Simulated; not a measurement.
# F6FeSn, a composed functional: a self-consistent calculation at fixed positions

Program: an electronic-structure code (development build), plane waves with its own PAW datasets. The cell is strained, with displaced atoms. It was generated, and needn't be a real material.

## Input

Lengths are in Å, energies in eV and positions fractional. Keys for the starting density, mixing and convergence are left out.

```yaml
crystal:
  lattice:
    - [5.293824, -0.013934, -0.01021]
    - [-2.658979, 4.483854, -0.029823]
    - [-2.660016, 1.463388, 4.771103]
  atoms:
    - { symbol: F, position: [0.419382, 0.983701, 0.233811] }
    - { symbol: F, position: [0.015941, 0.203938, 0.236986] }
    - { symbol: F, position: [0.806505, 0.580873, 0.246371] }
    - { symbol: F, position: [0.599985, 0.027431, 0.746158] }
    - { symbol: F, position: [0.989103, 0.811931, 0.75032] }
    - { symbol: F, position: [0.18666, 0.432403, 0.736755] }
    - { symbol: Fe, position: [0.493224, 0.507899, 0.501904] }
    - { symbol: Sn, position: [0.006208, 0.009132, 0.981885] }
kpoints:
  mp_grid: { grid: [3, 3, 2], shift: [0, 0, 0] }
magnetization:
  spin_polarized: false
scf:
  occupations: { method: gaussian, width: 0.0126 }
hamiltonian:
  pseudopotentials: { kind: paw }
  xc:
    exchange: pbe
    correlation: pbe
    exx: { coeff: 0.435, omega: 0.292 }
basis:
  ecutwfc: 420
```

## Result

The hybrid ran on the mesh above. Its free energy and density were then corrected to a 4×4×4 mesh, by adding the change that a PBE run showed between the two meshes.

- Free energy: -15356.3445 eV per cell, -1919.5431 eV per atom (its zero depends on the PAW datasets)
- Valence electrons: 72
- k-points at the start of the run: 10
- Spin: not polarised

Electrons near each atom are the smooth valence density's integral over a sphere (radii in Å: F 0.96, Fe 1.40, Sn 1.40). The spheres may overlap, only waves up to 11 Å⁻¹ are summed, and the values aren't ionic charges.

| Atom | Electrons |
|---|---|
| F 1 | 6.75 |
| F 2 | 6.73 |
| F 3 | 6.73 |
| F 4 | 6.78 |
| F 5 | 6.77 |
| F 6 | 6.76 |
| Fe 7 | 14.37 |
| Sn 8 | 12.62 |

Long-wave Fourier components of the smooth valence density, as its integral over the cell times exp(-iG·r), in electrons:

| h k l | d, Å | Re | Im |
|---|---|---|---|
| 0 0 1 | 4.777 | -2.25 | 1.32 |
| 1 -1 -1 | 4.346 | 3.21 | -2.52 |
| 1 0 0 | 4.319 | 3.73 | -0.38 |
| 0 1 0 | 4.292 | 2.50 | -0.10 |
| 1 -1 0 | 3.859 | 16.8 | 1.87 |
| 1 0 -1 | 3.858 | 17.8 | -1.21 |
| 0 1 1 | 3.771 | 18.2 | 0.03 |
| 0 1 -1 | 2.818 | 22.9 | -2.09 |
| 1 -1 -2 | 2.813 | 21.3 | -1.53 |
| 1 0 1 | 2.799 | 21.5 | 1.60 |
| 2 -1 -1 | 2.647 | 3.08 | 2.10 |
| 1 -2 -1 | 2.606 | 4.21 | 0.45 |
| 1 1 0 | 2.594 | 4.78 | -0.04 |
| 1 0 -2 | 2.437 | -7.62 | -2.86 |

This state isn't known to be the ground state.
